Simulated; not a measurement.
# Au2Co6, a composed functional: a self-consistent calculation at fixed positions

Program: an electronic-structure code (development build), plane waves with its own PAW datasets. The cell is a known structure type with other elements put in, at an estimated volume. It was generated, and needn't be a real material.

## Input

Lengths are in Å, energies in eV and positions fractional. Keys for the starting density, mixing and convergence are left out.

```yaml
crystal:
  lattice:
    - [4.990005, 0.0, 0.0]
    - [0.0, 4.990005, 0.0]
    - [0.0, 0.0, 4.990005]
  atoms:
    - { symbol: Au, position: [0.0, 0.0, 0.0] }
    - { symbol: Au, position: [0.5, 0.5, 0.5] }
    - { symbol: Co, position: [0.25, 0.0, 0.5] }
    - { symbol: Co, position: [0.5, 0.75, 0.0] }
    - { symbol: Co, position: [0.75, 0.0, 0.5] }
    - { symbol: Co, position: [0.5, 0.25, 0.0] }
    - { symbol: Co, position: [0.0, 0.5, 0.75] }
    - { symbol: Co, position: [0.0, 0.5, 0.25] }
kpoints:
  mp_grid: { grid: [2, 2, 2], shift: [0, 0, 0] }
magnetization:
  spin_polarized: false
scf:
  occupations: { method: fermi_dirac }
hamiltonian:
  pseudopotentials: { kind: paw }
  xc: { preset: r2scan0, exx: 0.224 }
basis:
  ecutwfc: 500
```

## Result

The hybrid ran on the mesh above. Its free energy and density were then corrected to a 4×4×4 mesh, by adding the change that an r2SCAN run showed between the two meshes.

- Free energy: -57081.3022 eV per cell, -7135.1628 eV per atom (its zero depends on the PAW datasets)
- Valence electrons: 140
- k-points at the start of the run: 4
- Spin: not polarised

Electrons near each atom are the smooth valence density's integral over a sphere (radii in Å: Au 1.40, Co 1.39). The spheres may overlap, only waves up to 11 Å⁻¹ are summed, and the values aren't ionic charges.

| Atom | Electrons |
|---|---|
| Au 1 | 17.78 |
| Au 2 | 17.78 |
| Co 3 | 16.25 |
| Co 4 | 16.25 |
| Co 5 | 16.25 |
| Co 6 | 16.25 |
| Co 7 | 16.25 |
| Co 8 | 16.25 |

Long-wave Fourier components of the smooth valence density, as its integral over the cell times exp(-iG·r), in electrons:

| h k l | d, Å | Re | Im |
|---|---|---|---|
| 0 1 1 | 3.529 | -0.56 | 0.00 |
| 0 1 -1 | 3.529 | -0.56 | 0.00 |
| 1 0 1 | 3.529 | -0.56 | 0.00 |
| 1 0 -1 | 3.529 | -0.56 | 0.00 |
| 1 1 0 | 3.529 | -0.56 | 0.00 |
| 1 -1 0 | 3.529 | -0.56 | 0.00 |
| 0 0 2 | 2.495 | 42.4 | 0.00 |
| 0 2 0 | 2.495 | 42.4 | 0.00 |
| 2 0 0 | 2.495 | 42.4 | 0.00 |
| 0 1 2 | 2.232 | 41.8 | 0.00 |
| 0 1 -2 | 2.232 | 41.8 | 0.00 |
| 0 2 1 | 2.232 | -41.8 | 0.00 |
| 0 2 -1 | 2.232 | -41.8 | 0.00 |
| 1 0 2 | 2.232 | -41.8 | 0.00 |

This state isn't known to be the ground state.
